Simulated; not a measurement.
# PTb, a composed functional: a self-consistent calculation at fixed positions

Program: an electronic-structure code (development build), plane waves with its own PAW datasets. The cell is a known structure type with other elements put in, at an estimated volume. It was generated, and needn't be a real material.

## Input

Lengths are in Å, energies in eV and positions fractional. Keys for the starting density, mixing and convergence are left out.

```yaml
crystal:
  lattice:
    - [0.0, 2.90497, 2.90497]
    - [2.90497, 0.0, 2.90497]
    - [2.90497, 2.90497, 0.0]
  atoms:
    - { symbol: P, position: [0.5, 0.5, 0.5] }
    - { symbol: Tb, position: [0.0, 0.0, 0.0] }
kpoints:
  mp_grid: { grid: [3, 3, 3], shift: [0, 0, 0] }
magnetization:
  spin_polarized: false
scf:
  occupations: { method: fermi_dirac }
hamiltonian:
  pseudopotentials: { kind: paw }
  xc:
    exchange: pbe
    correlation: pbe
    exx: { coeff: 0.139, omega: 0.126 }
basis:
  ecutwfc: 420
```

## Result

The hybrid ran on the mesh above. Its free energy and density were then corrected to a 5×5×5 mesh, by adding the change that a PBE run showed between the two meshes.

- Free energy: -10697.1091 eV per cell, -5348.5545 eV per atom (its zero depends on the PAW datasets)
- Valence electrons: 24
- Spin: not polarised

Electrons near each atom are the smooth valence density's integral over a sphere (radii in Å: P 1.39, Tb 1.40). The spheres may overlap, only waves up to 11 Å⁻¹ are summed, and the values aren't ionic charges.

| Atom | Electrons |
|---|---|
| P 1 | 4.56 |
| Tb 2 | 16.66 |

Long-wave Fourier components of the smooth valence density, as its integral over the cell times exp(-iG·r), in electrons:

| h k l | d, Å | Re | Im |
|---|---|---|---|
| 0 0 1 | 3.354 | 10.1 | 0.00 |
| 0 1 0 | 3.354 | 10.2 | 0.00 |
| 1 0 0 | 3.354 | 10.2 | 0.00 |
| 1 1 1 | 3.354 | 10.2 | 0.00 |
| 0 1 1 | 2.905 | 12.9 | 0.00 |
| 1 0 1 | 2.905 | 12.9 | 0.00 |
| 1 1 0 | 2.905 | 12.9 | 0.00 |
| 0 1 -1 | 2.054 | 8.26 | 0.00 |
| 1 0 -1 | 2.054 | 8.26 | 0.00 |
| 1 1 2 | 2.054 | 8.26 | 0.00 |
| 1 2 1 | 2.054 | 8.27 | 0.00 |
| 1 -1 0 | 2.054 | 8.27 | 0.00 |
| 2 1 1 | 2.054 | 8.27 | 0.00 |
| 1 1 -1 | 1.752 | 6.37 | 0.00 |

This state isn't known to be the ground state.
